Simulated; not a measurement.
# ITmO4Bi2, PBE: a self-consistent calculation at fixed positions

Program: an electronic-structure code (development build), plane waves with its own PAW datasets. The cell is strained, with displaced atoms. It was generated, and needn't be a real material.

## Input

Lengths are in Å, energies in eV and positions fractional. Keys for the starting density, mixing and convergence are left out.

```yaml
crystal:
  lattice:
    - [3.992334, 0.054285, 0.076929]
    - [0.054285, 3.997163, 0.089248]
    - [0.189272, 0.219581, 9.624793]
  atoms:
    - { symbol: I, position: [0.99748, 0.001732, 0.503577] }
    - { symbol: Tm, position: [0.976537, 0.996588, 0.996558] }
    - { symbol: O, position: [0.514429, 0.957643, 0.874175] }
    - { symbol: O, position: [0.998559, 0.47808, 0.866795] }
    - { symbol: O, position: [0.52732, 0.039295, 0.133997] }
    - { symbol: O, position: [0.009197, 0.526042, 0.141459] }
    - { symbol: Bi, position: [0.499757, 0.50268, 0.737935] }
    - { symbol: Bi, position: [0.510846, 0.466927, 0.267623] }
kpoints:
  mp_grid: { grid: [5, 5, 2], shift: [0.0, 0.5, 0.5] }
magnetization:
  spin_polarized: false
scf:
  occupations: { method: fermi_dirac }
  lower_state_search: "off"
hamiltonian:
  pseudopotentials: { kind: paw }
  xc: pbe
basis:
  ecutwfc: 420
```

## Result

- Free energy: -47490.1390 eV per cell, -5936.2674 eV per atom (its zero depends on the PAW datasets)
- Energy extrapolated to zero smearing: -47489.9071 eV per cell
- Valence electrons: 94
- k-points at the start of the run: 25
- Spin: not polarised

Electrons near each atom are the smooth valence density's integral over a sphere (radii in Å: I 1.40, Tm 1.40, O 0.95, Bi 1.40). The spheres may overlap, only waves up to 11 Å⁻¹ are summed, and the values aren't ionic charges.

| Atom | Electrons |
|---|---|
| I 1 | 15.12 |
| Tm 2 | 20.90 |
| O 3 | 5.62 |
| O 4 | 5.62 |
| O 5 | 5.63 |
| O 6 | 5.60 |
| Bi 7 | 12.59 |
| Bi 8 | 12.63 |

Long-wave Fourier components of the smooth valence density, as its integral over the cell times exp(-iG·r), in electrons:

| h k l | d, Å | Re | Im |
|---|---|---|---|
| 0 0 1 | 9.612 | 19.0 | 0.45 |
| 0 0 2 | 4.806 | 8.55 | 1.09 |
| 0 1 0 | 3.993 | 10.5 | -1.40 |
| 1 0 0 | 3.989 | 10.5 | 4.60 |
| 0 1 1 | 3.747 | 4.83 | 1.26 |
| 1 0 1 | 3.735 | 7.60 | 3.61 |
| 1 0 -1 | 3.636 | 6.32 | 2.45 |
| 0 1 -1 | 3.631 | 10.3 | 0.48 |
| 0 0 3 | 3.204 | -4.98 | 2.72 |
| 0 1 2 | 3.141 | 42.7 | 1.34 |
| 1 0 2 | 3.128 | 41.4 | 1.59 |
| 1 0 -2 | 3.014 | 40.4 | 2.22 |
| 0 1 -2 | 3.006 | 42.5 | 2.05 |
| 1 1 0 | 2.859 | 22.6 | 4.88 |

This state isn't known to be the ground state.
